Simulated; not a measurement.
# S2Sn2Ba3, a composed functional: a self-consistent calculation at fixed positions

Program: an electronic-structure code (development build), plane waves with its own PAW datasets. The cell is a slab in vacuum. It was generated, and needn't be a real material.

## Input

Lengths are in Å, energies in eV and positions fractional. Keys for the starting density, mixing and convergence are left out.

```yaml
crystal:
  lattice:
    - [10.991967, 0.0, 0.0]
    - [-0.285334, -7.042225, 0.0]
    - [0.0, 0.0, 18.69388501]
  atoms:
    - { symbol: S, position: [0.82609, 0.293911, 0.46926914] }
    - { symbol: S, position: [0.063389, 0.299266, 0.5158208] }
    - { symbol: Sn, position: [0.645852, 0.061716, 0.54530586] }
    - { symbol: Sn, position: [0.247773, 0.519047, 0.45469414] }
    - { symbol: Ba, position: [0.955884, 0.769928, 0.49038811] }
    - { symbol: Ba, position: [0.327223, 0.022513, 0.47415389] }
    - { symbol: Ba, position: [0.57657, 0.5281, 0.51982547] }
kpoints:
  mp_grid: { grid: [2, 3, 1], shift: [0.0, 0.0, 0.0] }
magnetization:
  spin_polarized: false
scf:
  occupations: { method: fermi_dirac }
  lower_state_search: "off"
hamiltonian:
  pseudopotentials: { kind: paw }
  xc: { exchange: r2scan, correlation: pbesol }
efield:
  axis: 3
  dipole_correction: true
basis:
  ecutwfc: 500
```

## Result

- Free energy: -31837.8414 eV per cell, -4548.2631 eV per atom (its zero depends on the PAW datasets)
- Energy extrapolated to zero smearing: -31837.7215 eV per cell
- Valence electrons: 70
- k-points at the start of the run: 4
- Spin: not polarised

Electrons near each atom are the smooth valence density's integral over a sphere (radii in Å: S 1.32, Sn 1.40, Ba 1.40). The spheres may overlap, only waves up to 11 Å⁻¹ are summed, and the values aren't ionic charges.

| Atom | Electrons |
|---|---|
| S 1 | 5.09 |
| S 2 | 5.10 |
| Sn 3 | 12.08 |
| Sn 4 | 12.11 |
| Ba 5 | 7.26 |
| Ba 6 | 7.31 |
| Ba 7 | 7.31 |

Long-wave Fourier components of the smooth valence density, as its integral over the cell times exp(-iG·r), in electrons:

| h k l | d, Å | Re | Im |
|---|---|---|---|
| 0 0 1 | 18.694 | -66.8 | -1.48 |
| 1 0 0 | 10.983 | -3.51 | -1.17 |
| 1 0 1 | 9.470 | -3.96 | -2.01 |
| 1 0 -1 | 9.470 | 10.2 | 4.14 |
| 0 0 2 | 9.347 | 58.1 | 2.67 |
| 1 0 2 | 7.118 | 10.8 | 4.81 |
| 1 0 -2 | 7.118 | -14.9 | -6.38 |
| 0 1 0 | 7.042 | -3.07 | -6.00 |
| 0 1 1 | 6.590 | 4.35 | 10.4 |
| 0 1 -1 | 6.590 | 1.57 | 0.82 |
| 0 0 3 | 6.231 | -45.9 | -3.40 |
| 1 -1 0 | 6.040 | -9.69 | 9.19 |
| 1 1 0 | 5.822 | -1.08 | 13.4 |
| 1 -1 1 | 5.748 | 9.13 | -8.82 |

This state isn't known to be the ground state.
